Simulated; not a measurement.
# Mn2S2, PBE +U: a self-consistent calculation at fixed positions

Program: an electronic-structure code (development build), plane waves with its own PAW datasets. The cell is a known structure type with other elements put in, at an estimated volume. It was generated, and needn't be a real material.

## Input

Lengths are in Å, energies in eV and positions fractional. Keys for the starting density, mixing and convergence are left out.

```yaml
crystal:
  lattice:
    - [5.17775854, 2.58887927, 2.58887927]
    - [2.58887927, 5.17775854, 2.58887927]
    - [2.58887927, 2.58887927, 5.17775854]
  atoms:
    - { symbol: Mn, position: [0.0, 0.0, 0.0], spin: 5.0 }
    - { symbol: Mn, position: [0.5, 0.5, 0.5], spin: -5.0 }
    - { symbol: S, position: [0.25, 0.25, 0.25] }
    - { symbol: S, position: [0.75, 0.75, 0.75] }
kpoints:
  mp_grid: { grid: [6, 6, 6], shift: [0.0, 0.0, 0.0] }
magnetization:
  spin_polarized: true
scf:
  occupations: { method: gaussian, width: 0.0468 }
hamiltonian:
  pseudopotentials: { kind: paw }
  xc: pbe
  hubbard:
    projectors: all-electron-ortho-atomic
    sites: [{ species: Mn, l: d, u_eff: 1.85 }]
basis:
  ecutwfc: 420
```

## Result

- Free energy: -9603.0609 eV per cell, -2400.7652 eV per atom (its zero depends on the PAW datasets)
- Energy extrapolated to zero smearing: -9603.0609 eV per cell
- Valence electrons: 42
- k-points at the start of the run: 32
- Spin: collinear
- Total spin moment of the cell: about 0.0 μB

Electrons near each atom are the smooth valence density's integral over a sphere (radii in Å: Mn 1.40, S 1.32). The spheres may overlap, only waves up to 11 Å⁻¹ are summed, and the values aren't ionic charges. The spin moments are the program's own, from other spheres that don't overlap.

| Atom | Electrons | Spin moment, μB |
|---|---|---|
| Mn 1 | 13.94 | 4.28 |
| Mn 2 | 13.94 | -4.28 |
| S 3 | 5.47 | 0.00 |
| S 4 | 5.47 | 0.00 |

Long-wave Fourier components of the smooth valence density, as its integral over the cell times exp(-iG·r), in electrons:

| h k l | d, Å | Re | Im |
|---|---|---|---|
| 0 1 1 | 2.989 | 15.3 | 0.00 |
| 1 0 1 | 2.989 | 15.3 | 0.00 |
| 1 1 0 | 2.989 | 15.3 | 0.00 |
| 2 2 2 | 2.989 | 15.3 | 0.00 |
| 1 2 1 | 2.589 | 22.7 | 0.00 |
| 2 1 1 | 2.589 | 22.7 | 0.00 |
| 1 1 2 | 2.589 | 22.7 | 0.00 |
| 1 0 -1 | 1.831 | 14.7 | 0.00 |
| 1 -1 0 | 1.831 | 14.7 | 0.00 |
| 2 3 3 | 1.831 | 14.7 | 0.00 |
| 3 2 3 | 1.831 | 14.7 | 0.00 |
| 0 1 -1 | 1.831 | 14.7 | 0.00 |
| 3 3 2 | 1.831 | 14.7 | 0.00 |
| 0 0 2 | 1.561 | 11.2 | 0.00 |

This state isn't known to be the ground state.
